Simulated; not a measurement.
# O8Fe4H4, a composed functional: a self-consistent calculation at fixed positions

Program: an electronic-structure code (development build), plane waves with its own PAW datasets. The cell matches entry 1011087 of the Crystallography Open Database, at 1.039 times its volume per atom.

## Input

Lengths are in Å, energies in eV and positions fractional. Keys for the starting density, mixing and convergence are left out.

```yaml
crystal:
  lattice:
    - [4.69980436, 0.0, 0.0]
    - [0.0, 10.12888871, 0.0]
    - [0.0, 0.0, 3.06905328]
  atoms:
    - { symbol: O, position: [0.25, 0.2917, 0.25] }
    - { symbol: O, position: [0.75, 0.7083, 0.75] }
    - { symbol: O, position: [0.75, 0.2083, 0.75] }
    - { symbol: O, position: [0.25, 0.7917, 0.25] }
    - { symbol: O, position: [0.75, 0.4583, 0.25] }
    - { symbol: O, position: [0.25, 0.5417, 0.75] }
    - { symbol: O, position: [0.25, 0.0417, 0.75] }
    - { symbol: O, position: [0.75, 0.9583, 0.25] }
    - { symbol: Fe, position: [0.53, 0.65, 0.25] }
    - { symbol: Fe, position: [0.47, 0.35, 0.75] }
    - { symbol: Fe, position: [0.03, 0.85, 0.75] }
    - { symbol: Fe, position: [0.97, 0.15, 0.25] }
    - { symbol: H, position: [0.0, 0.0, 0.0] }
    - { symbol: H, position: [0.0, 0.0, 0.5] }
    - { symbol: H, position: [0.5, 0.5, 0.0] }
    - { symbol: H, position: [0.5, 0.5, 0.5] }
kpoints:
  mp_grid: { grid: [4, 2, 6], shift: [0.5, 0.0, 0.5] }
magnetization:
  spin_polarized: false
scf:
  occupations: { method: methfessel_paxton, width: 0.0377 }
  lower_state_search: "off"
hamiltonian:
  pseudopotentials: { kind: paw }
  xc: { exchange: { rpbe: 0.38, rpw86: 0.62 }, correlation: lyp }
basis:
  ecutwfc: 420
```

## Result

- Free energy: -22623.0030 eV per cell, -1413.9377 eV per atom (its zero depends on the PAW datasets)
- Energy extrapolated to zero smearing: -22623.0035 eV per cell
- Valence electrons: 116
- k-points at the start of the run: 12
- Spin: not polarised

Electrons near each atom are the smooth valence density's integral over a sphere (radii in Å: O 0.95, Fe 1.40, H 0.66). The spheres may overlap, only waves up to 11 Å⁻¹ are summed, and the values aren't ionic charges.

| Atom | Electrons |
|---|---|
| O 1 | 5.59 |
| O 2 | 5.59 |
| O 3 | 5.59 |
| O 4 | 5.59 |
| O 5 | 5.48 |
| O 6 | 5.48 |
| O 7 | 5.48 |
| O 8 | 5.48 |
| Fe 9 | 16.09 |
| Fe 10 | 16.09 |
| Fe 11 | 16.09 |
| Fe 12 | 16.09 |
| H 13 | 0.70 |
| H 14 | 0.70 |
| H 15 | 0.70 |
| H 16 | 0.70 |

Long-wave Fourier components of the smooth valence density, as its integral over the cell times exp(-iG·r), in electrons:

| h k l | d, Å | Re | Im |
|---|---|---|---|
| 0 2 0 | 5.064 | -13.9 | 0.00 |
| 1 1 0 | 4.263 | 33.1 | 0.00 |
| 1 -1 0 | 4.263 | 33.1 | 0.00 |
| 1 2 0 | 3.445 | 8.70 | 0.00 |
| 1 -2 0 | 3.445 | -8.70 | 0.00 |
| 1 3 0 | 2.742 | -38.0 | 0.00 |
| 1 -3 0 | 2.742 | -38.0 | 0.00 |
| 0 2 1 | 2.625 | -23.8 | 0.00 |
| 0 2 -1 | 2.625 | 23.8 | 0.00 |
| 1 0 1 | 2.570 | 7.52 | 0.00 |
| 1 0 -1 | 2.570 | -7.52 | 0.00 |
| 0 4 0 | 2.532 | -15.6 | 0.00 |
| 1 1 1 | 2.491 | -32.0 | 0.00 |
| 1 1 -1 | 2.491 | 32.0 | 0.00 |

This state isn't known to be the ground state.
